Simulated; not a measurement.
# Cu2Sc2O4, r2SCAN +U: a self-consistent calculation at fixed positions

Program: an electronic-structure code (development build), plane waves with its own PAW datasets. The cell matches entry 4000166 of the Crystallography Open Database, at 0.996 times its volume per atom.

## Input

Lengths are in Å, energies in eV and positions fractional. Keys for the starting density, mixing and convergence are left out.

```yaml
crystal:
  lattice:
    - [3.23184745, 0.0, 0.0]
    - [-1.61592372, 2.79886359, 0.0]
    - [0.0, 0.0, 11.40939932]
  atoms:
    - { symbol: Cu, position: [0.3333, 0.6667, 0.25], spin: 1.0 }
    - { symbol: Cu, position: [0.6666, 0.3333, 0.75], spin: 1.0 }
    - { symbol: Sc, position: [0.0, 0.0, 0.0] }
    - { symbol: Sc, position: [0.0, 0.0, 0.5] }
    - { symbol: O, position: [0.3333, 0.6667, 0.08984] }
    - { symbol: O, position: [0.6666, 0.3333, 0.58984] }
    - { symbol: O, position: [0.3333, 0.6667, 0.41016] }
    - { symbol: O, position: [0.6667, 0.3334, 0.91016] }
kpoints:
  mp_grid: { grid: [6, 6, 2], shift: [0.0, 0.0, 0.0] }
magnetization:
  spin_polarized: true
scf:
  occupations: { method: gaussian, width: 0.0146 }
  lower_state_search: "off"
hamiltonian:
  pseudopotentials: { kind: paw }
  xc: r2scan
  hubbard:
    projectors: atomic
    sites: [{ species: Cu, l: d, u: 6.65, j: 0.66 }]
basis:
  ecutwfc: 500
```

## Result

- Free energy: -19827.2267 eV per cell, -2478.4033 eV per atom (its zero depends on the PAW datasets)
- Energy extrapolated to zero smearing: -19827.2267 eV per cell
- Valence electrons: 84
- k-points at the start of the run: 40
- Spin: collinear, with every site's spin moment under 0.01 μB

Electrons near each atom are the smooth valence density's integral over a sphere (radii in Å: Cu 1.40, Sc 1.40, O 0.95). The spheres may overlap, only waves up to 11 Å⁻¹ are summed, and the values aren't ionic charges.

| Atom | Electrons |
|---|---|
| Cu 1 | 19.06 |
| Cu 2 | 19.06 |
| Sc 3 | 9.87 |
| Sc 4 | 9.87 |
| O 5 | 5.80 |
| O 6 | 5.80 |
| O 7 | 5.80 |
| O 8 | 5.80 |

Long-wave Fourier components of the smooth valence density, as its integral over the cell times exp(-iG·r), in electrons:

| h k l | d, Å | Re | Im |
|---|---|---|---|
| 0 0 2 | 5.705 | -7.26 | 0.00 |
| 0 0 4 | 2.852 | 29.6 | 0.00 |
| 0 1 0 | 2.799 | -11.0 | 0.00 |
| 1 0 0 | 2.799 | -11.0 | -0.01 |
| 1 -1 0 | 2.799 | -11.0 | -0.01 |
| 0 1 1 | 2.718 | 31.9 | 0.00 |
| 0 1 -1 | 2.718 | -31.9 | 0.00 |
| 1 0 1 | 2.718 | -31.9 | -0.01 |
| 1 0 -1 | 2.718 | 31.9 | 0.01 |
| 1 -1 1 | 2.718 | 31.9 | 0.01 |
| 1 -1 -1 | 2.718 | -31.9 | -0.01 |
| 0 1 2 | 2.513 | 20.6 | 0.00 |
| 0 1 -2 | 2.513 | 20.6 | 0.00 |
| 1 0 2 | 2.513 | 20.6 | 0.01 |

This state isn't known to be the ground state.
